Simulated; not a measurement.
# Hg3S3Cu, RPBE: a self-consistent calculation at fixed positions

Program: an electronic-structure code (development build), plane waves with its own PAW datasets. The cell is a crystal's, with a point defect. It was generated, and needn't be a real material.

## Input

Lengths are in Å, energies in eV and positions fractional. Keys for the starting density, mixing and convergence are left out.

```yaml
crystal:
  lattice:
    - [4.293587, -0.049699, -0.047738]
    - [-2.189834, 3.843613, -0.02559]
    - [-0.109395, -0.130871, 9.725665]
  atoms:
    - { symbol: Hg, position: [0.278407, 0.26966, 0.005997] }
    - { symbol: Hg, position: [0.606294, 0.958205, 0.656265] }
    - { symbol: Hg, position: [0.989597, 0.636909, 0.326712] }
    - { symbol: S, position: [0.307285, 0.327474, 0.512931] }
    - { symbol: S, position: [0.675663, 0.037511, 0.163292] }
    - { symbol: S, position: [0.984984, 0.657453, 0.833359] }
    - { symbol: Cu, position: [0.219886, 0.299419, 0.24239] }
kpoints:
  mp_grid: { grid: [5, 5, 2], shift: [0.5, 0.5, 0.5] }
magnetization:
  spin_polarized: false
scf:
  occupations: { method: fermi_dirac }
  lower_state_search: "off"
hamiltonian:
  pseudopotentials: { kind: paw }
  xc: rpbe
total_charge: 1
basis:
  ecutwfc: 420
```

## Result

- Free energy: -50838.1947 eV per cell, -7262.5992 eV per atom (its zero depends on the PAW datasets)
- Energy extrapolated to zero smearing: -50838.1400 eV per cell
- Valence electrons: 96
- k-points at the start of the run: 25
- Spin: not polarised

Electrons near each atom are the smooth valence density's integral over a sphere (radii in Å: Hg 1.40, S 1.32, Cu 1.40). The spheres may overlap, only waves up to 11 Å⁻¹ are summed, and the values aren't ionic charges.

| Atom | Electrons |
|---|---|
| Hg 1 | 18.42 |
| Hg 2 | 18.27 |
| Hg 3 | 18.47 |
| S 4 | 5.00 |
| S 5 | 5.21 |
| S 6 | 4.93 |
| Cu 7 | 18.92 |

Long-wave Fourier components of the smooth valence density, as its integral over the cell times exp(-iG·r), in electrons:

| h k l | d, Å | Re | Im |
|---|---|---|---|
| 0 0 1 | 9.721 | 0.63 | -19.6 |
| 0 0 2 | 4.861 | -16.0 | -5.29 |
| 0 1 0 | 3.817 | -2.22 | -15.8 |
| 1 -1 0 | 3.779 | 10.5 | 6.90 |
| 1 0 0 | 3.704 | 4.20 | -19.6 |
| 0 1 -1 | 3.586 | 8.79 | -37.7 |
| 1 -1 -1 | 3.530 | 25.4 | 10.8 |
| 0 1 1 | 3.521 | -14.6 | 2.05 |
| 1 -1 1 | 3.514 | 10.8 | -14.8 |
| 1 0 -1 | 3.500 | 18.9 | 5.33 |
| 1 0 1 | 3.425 | -20.1 | -35.0 |
| 0 0 3 | 3.240 | 28.5 | 18.1 |
| 0 1 -2 | 3.042 | 11.2 | 12.3 |
| 1 0 -2 | 2.994 | -15.5 | -27.4 |

This state isn't known to be the ground state.
